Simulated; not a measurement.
# Al4Au4, a composed functional: a self-consistent calculation at fixed positions

Program: an electronic-structure code (development build), plane waves with its own PAW datasets. The cell is a slab in vacuum. It was generated, and needn't be a real material.

## Input

Lengths are in Å, energies in eV and positions fractional. Keys for the starting density, mixing and convergence are left out.

```yaml
crystal:
  lattice:
    - [6.83867, 0.0, 0.0]
    - [1.664556, 7.303996, 0.0]
    - [0.0, 0.0, 10.209868]
  atoms:
    - { symbol: Al, position: [0.918265, 0.156713, 0.241693] }
    - { symbol: Al, position: [0.838827, 0.559677, 0.159176] }
    - { symbol: Au, position: [0.605034, 0.380932, 0.164945] }
    - { symbol: Au, position: [0.179331, 0.379271, 0.230733] }
    - { symbol: Au, position: [0.80154, 0.957187, 0.063147] }
    - { symbol: Au, position: [0.15411, 0.955237, 0.031542] }
    - { symbol: Al, position: [0.323379, 0.674202, 0.191963] }
    - { symbol: Al, position: [0.410622, 0.042579, 0.171773] }
kpoints:
  mp_grid: { grid: [3, 3, 1], shift: [0.0, 0.0, 0.0] }
magnetization:
  spin_polarized: false
scf:
  occupations: { method: fermi_dirac }
  lower_state_search: "off"
hamiltonian:
  pseudopotentials: { kind: paw }
  xc: { exchange: r2scan, correlation: pbesol }
basis:
  ecutwfc: 500
```

## Result

- Free energy: -54874.2213 eV per cell, -6859.2777 eV per atom (its zero depends on the PAW datasets)
- Energy extrapolated to zero smearing: -54874.1706 eV per cell
- Valence electrons: 88
- k-points at the start of the run: 5
- Spin: not polarised

Electrons near each atom are the smooth valence density's integral over a sphere (radii in Å: Al 1.40, Au 1.40). The spheres may overlap, only waves up to 11 Å⁻¹ are summed, and the values aren't ionic charges.

| Atom | Electrons |
|---|---|
| Al 1 | 1.89 |
| Al 2 | 2.01 |
| Au 3 | 17.98 |
| Au 4 | 17.89 |
| Au 5 | 17.89 |
| Au 6 | 17.98 |
| Al 7 | 1.81 |
| Al 8 | 1.86 |

Long-wave Fourier components of the smooth valence density, as its integral over the cell times exp(-iG·r), in electrons:

| h k l | d, Å | Re | Im |
|---|---|---|---|
| 0 0 1 | 10.210 | 49.7 | -53.6 |
| 0 1 0 | 7.304 | 8.40 | -14.1 |
| 1 0 0 | 6.668 | 9.14 | -3.06 |
| 0 1 1 | 5.940 | 4.13 | 14.9 |
| 0 1 -1 | 5.940 | 40.9 | -10.7 |
| 1 0 1 | 5.583 | 4.80 | 4.30 |
| 1 0 -1 | 5.583 | 10.6 | 4.31 |
| 1 1 0 | 5.580 | 14.8 | 10.8 |
| 0 0 2 | 5.105 | -1.73 | -39.5 |
| 1 1 1 | 4.897 | 27.1 | 3.20 |
| 1 1 -1 | 4.897 | 9.15 | 7.39 |
| 1 -1 0 | 4.456 | 18.4 | -2.23 |
| 0 1 2 | 4.184 | 32.0 | 18.0 |
| 0 1 -2 | 4.184 | 44.1 | 24.6 |

This state isn't known to be the ground state.
